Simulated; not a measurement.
# Cs2Cl6Pd2, PBE +U: a self-consistent calculation at fixed positions

Program: an electronic-structure code (development build), plane waves with its own PAW datasets. The cell is a known structure type with other elements put in, at an estimated volume. It was generated, and needn't be a real material.

## Input

Lengths are in Å, energies in eV and positions fractional. Keys for the starting density, mixing and convergence are left out.

```yaml
crystal:
  lattice:
    - [9.32217154, 0.0, 0.0]
    - [0.0, 4.66108577, 0.0]
    - [0.0, 0.0, 4.66108577]
  atoms:
    - { symbol: Cs, position: [0.25, 0.5, 0.5] }
    - { symbol: Cs, position: [0.75, 0.5, 0.5] }
    - { symbol: Cl, position: [0.25, 0.0, 0.0] }
    - { symbol: Cl, position: [0.75, 0.0, 0.0] }
    - { symbol: Cl, position: [0.0, 0.5, 0.0] }
    - { symbol: Cl, position: [0.5, 0.5, 0.0] }
    - { symbol: Cl, position: [0.0, 0.0, 0.5] }
    - { symbol: Cl, position: [0.5, 0.0, 0.5] }
    - { symbol: Pd, position: [0.0, 0.0, 0.0] }
    - { symbol: Pd, position: [0.5, 0.0, 0.0] }
kpoints:
  mp_grid: { grid: [2, 4, 4], shift: [0.5, 0.0, 0.0] }
magnetization:
  spin_polarized: true
scf:
  occupations: { method: gaussian, width: 0.235 }
hamiltonian:
  pseudopotentials: { kind: paw }
  xc: pbe
  hubbard:
    projectors: all-electron-ortho-atomic
    sites: [{ species: Pd, l: d, u_eff: 2.29 }]
    double_counting: amf
basis:
  ecutwfc: 420
```

## Result

- Free energy: -31773.0605 eV per cell, -3177.3060 eV per atom (its zero depends on the PAW datasets)
- Energy extrapolated to zero smearing: -31773.0257 eV per cell
- Valence electrons: 96
- k-points at the start of the run: 6
- Spin: collinear, with every site's spin moment under 0.01 μB

Electrons near each atom are the smooth valence density's integral over a sphere (radii in Å: Cs 1.40, Cl 1.28, Pd 1.40). The spheres may overlap, only waves up to 11 Å⁻¹ are summed, and the values aren't ionic charges.

| Atom | Electrons |
|---|---|
| Cs 1 | 6.76 |
| Cs 2 | 6.76 |
| Cl 3 | 6.41 |
| Cl 4 | 6.41 |
| Cl 5 | 6.39 |
| Cl 6 | 6.39 |
| Cl 7 | 6.39 |
| Cl 8 | 6.39 |
| Pd 9 | 17.62 |
| Pd 10 | 17.62 |

Long-wave Fourier components of the smooth valence density, as its integral over the cell times exp(-iG·r), in electrons:

| h k l | d, Å | Re | Im |
|---|---|---|---|
| 0 0 1 | 4.661 | 28.9 | 0.00 |
| 0 1 0 | 4.661 | 28.9 | 0.00 |
| 2 0 0 | 4.661 | 28.8 | 0.00 |
| 0 1 1 | 3.296 | 23.9 | 0.00 |
| 0 1 -1 | 3.296 | 23.9 | 0.00 |
| 2 0 1 | 3.296 | 23.8 | 0.00 |
| 2 0 -1 | 3.296 | 23.8 | 0.00 |
| 2 1 0 | 3.296 | 23.8 | 0.00 |
| 2 -1 0 | 3.296 | 23.8 | 0.00 |
| 2 1 1 | 2.691 | -1.26 | 0.00 |
| 2 1 -1 | 2.691 | -1.26 | 0.00 |
| 2 -1 1 | 2.691 | -1.26 | 0.00 |
| 2 -1 -1 | 2.691 | -1.26 | 0.00 |
| 0 0 2 | 2.330 | 34.2 | 0.00 |

This state isn't known to be the ground state.
